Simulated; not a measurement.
# Mn4Te8H, PBE: a self-consistent calculation at fixed positions

Program: an electronic-structure code (development build), plane waves with its own PAW datasets. The cell is a crystal's, with a point defect. It was generated, and needn't be a real material.

## Input

Lengths are in Å, energies in eV and positions fractional. Keys for the starting density, mixing and convergence are left out.

```yaml
crystal:
  lattice:
    - [6.753354, 0.185658, 0.137076]
    - [0.185658, 6.886201, 0.023312]
    - [0.137076, 0.023312, 6.738347]
  atoms:
    - { symbol: Mn, position: [0.996743, 0.985918, 0.006513] }
    - { symbol: Mn, position: [0.499812, 0.000966, 0.499076] }
    - { symbol: Mn, position: [0.513369, 0.513446, 0.988294] }
    - { symbol: Mn, position: [0.001754, 0.52058, 0.490229] }
    - { symbol: Te, position: [0.368911, 0.396579, 0.391255] }
    - { symbol: Te, position: [0.127242, 0.636555, 0.889046] }
    - { symbol: Te, position: [0.845732, 0.100818, 0.629728] }
    - { symbol: Te, position: [0.597239, 0.896841, 0.113514] }
    - { symbol: Te, position: [0.616059, 0.599596, 0.619076] }
    - { symbol: Te, position: [0.882051, 0.374924, 0.119209] }
    - { symbol: Te, position: [0.129782, 0.890024, 0.383149] }
    - { symbol: Te, position: [0.400952, 0.107563, 0.885089] }
    - { symbol: H, position: [0.389235, 0.815194, 0.751216] }
kpoints:
  mp_grid: { grid: [3, 3, 3], shift: [0.0, 0.5, 0.5] }
magnetization:
  spin_polarized: false
scf:
  occupations: { method: fermi_dirac }
  lower_state_search: "off"
hamiltonian:
  pseudopotentials: { kind: paw }
  xc: pbe
basis:
  ecutwfc: 420
```

## Result

- Free energy: -71445.5972 eV per cell, -5495.8152 eV per atom (its zero depends on the PAW datasets)
- Energy extrapolated to zero smearing: -71445.2391 eV per cell
- Valence electrons: 189
- k-points at the start of the run: 14
- Spin: not polarised

Electrons near each atom are the smooth valence density's integral over a sphere (radii in Å: Mn 1.40, Te 1.40, H 0.66). The spheres may overlap, only waves up to 11 Å⁻¹ are summed, and the values aren't ionic charges.

| Atom | Electrons |
|---|---|
| Mn 1 | 14.21 |
| Mn 2 | 14.29 |
| Mn 3 | 14.20 |
| Mn 4 | 14.17 |
| Te 5 | 14.07 |
| Te 6 | 14.06 |
| Te 7 | 14.05 |
| Te 8 | 14.20 |
| Te 9 | 14.10 |
| Te 10 | 14.03 |
| Te 11 | 14.05 |
| Te 12 | 14.18 |
| H 13 | 0.54 |

Long-wave Fourier components of the smooth valence density, as its integral over the cell times exp(-iG·r), in electrons:

| h k l | d, Å | Re | Im |
|---|---|---|---|
| 0 1 0 | 6.878 | 3.10 | 5.68 |
| 1 0 0 | 6.742 | -5.79 | 0.40 |
| 0 0 1 | 6.734 | 0.96 | 1.45 |
| 1 1 0 | 4.951 | 3.88 | 3.37 |
| 1 0 1 | 4.864 | -3.24 | -3.63 |
| 0 1 1 | 4.824 | 1.32 | 1.49 |
| 0 1 -1 | 4.800 | 4.78 | 0.40 |
| 1 -1 0 | 4.689 | -7.66 | -1.50 |
| 1 0 -1 | 4.671 | 3.98 | 6.49 |
| 1 1 1 | 4.054 | 8.50 | -0.63 |
| 1 1 -1 | 3.927 | 15.9 | -7.63 |
| 1 -1 1 | 3.893 | 9.21 | 1.58 |
| 1 -1 -1 | 3.805 | 7.72 | -0.63 |
| 0 2 0 | 3.439 | 58.4 | -1.99 |

This state isn't known to be the ground state.
